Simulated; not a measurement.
# Er2Cs2Cd2Se6, RPBE: a self-consistent calculation at fixed positions

Program: an electronic-structure code (development build), plane waves with its own PAW datasets. The cell is a known structure type with other elements put in, at an estimated volume. It was generated, and needn't be a real material.

## Input

Lengths are in Å, energies in eV and positions fractional. Keys for the starting density, mixing and convergence are left out.

```yaml
crystal:
  lattice:
    - [4.267062, 0.0, 0.0]
    - [2.133531, -7.895123, 0.0]
    - [0.0, 0.0, -11.12524]
  atoms:
    - { symbol: Er, position: [0.0, 0.0, 0.0] }
    - { symbol: Er, position: [0.0, 0.0, 0.5] }
    - { symbol: Cs, position: [0.74231, 0.51538, 0.75] }
    - { symbol: Cs, position: [0.25769, 0.48462, 0.25] }
    - { symbol: Cd, position: [0.45829, 0.08342, 0.75] }
    - { symbol: Cd, position: [0.54171, 0.91658, 0.25] }
    - { symbol: Se, position: [0.37863, 0.24274, 0.95287] }
    - { symbol: Se, position: [0.62137, 0.75726, 0.45287] }
    - { symbol: Se, position: [0.62137, 0.75726, 0.04713] }
    - { symbol: Se, position: [0.37863, 0.24274, 0.54713] }
    - { symbol: Se, position: [0.0596, 0.8808, 0.75] }
    - { symbol: Se, position: [0.9404, 0.1192, 0.25] }
kpoints:
  mp_grid: { grid: [5, 3, 2], shift: [0.0, 0.0, 0.0] }
magnetization:
  spin_polarized: false
scf:
  occupations: { method: fermi_dirac, width: 0.0928 }
  lower_state_search: "off"
hamiltonian:
  pseudopotentials: { kind: paw }
  xc: rpbe
basis:
  ecutwfc: 420
```

## Result

- Free energy: -84947.2210 eV per cell, -7078.9351 eV per atom (its zero depends on the PAW datasets)
- Energy extrapolated to zero smearing: -84946.6721 eV per cell
- Valence electrons: 198
- k-points at the start of the run: 16
- Spin: not polarised

Electrons near each atom are the smooth valence density's integral over a sphere (radii in Å: Er 1.40, Cs 1.40, Cd 1.40, Se 1.40). The spheres may overlap, only waves up to 11 Å⁻¹ are summed, and the values aren't ionic charges.

| Atom | Electrons |
|---|---|
| Er 1 | 19.89 |
| Er 2 | 19.89 |
| Cs 3 | 6.73 |
| Cs 4 | 6.73 |
| Cd 5 | 18.86 |
| Cd 6 | 18.86 |
| Se 7 | 15.06 |
| Se 8 | 15.06 |
| Se 9 | 15.06 |
| Se 10 | 15.06 |
| Se 11 | 15.11 |
| Se 12 | 15.11 |

Long-wave Fourier components of the smooth valence density, as its integral over the cell times exp(-iG·r), in electrons:

| h k l | d, Å | Re | Im |
|---|---|---|---|
| 0 1 0 | 7.895 | 82.9 | 0.00 |
| 0 1 1 | 6.439 | 13.9 | 0.00 |
| 0 1 -1 | 6.439 | -13.9 | 0.00 |
| 0 0 2 | 5.563 | 9.28 | 0.00 |
| 1 0 0 | 4.119 | -10.3 | 0.00 |
| 1 1 0 | 4.119 | -10.3 | 0.00 |
| 0 2 0 | 3.948 | 9.40 | 0.00 |
| 1 0 1 | 3.863 | 18.4 | 0.00 |
| 1 0 -1 | 3.863 | -18.4 | 0.00 |
| 1 1 1 | 3.863 | -18.4 | 0.00 |
| 1 1 -1 | 3.863 | 18.4 | 0.00 |
| 0 2 1 | 3.720 | 4.58 | 0.00 |
| 0 2 -1 | 3.720 | -4.58 | 0.00 |
| 0 1 3 | 3.357 | 38.6 | 0.00 |

This state isn't known to be the ground state.
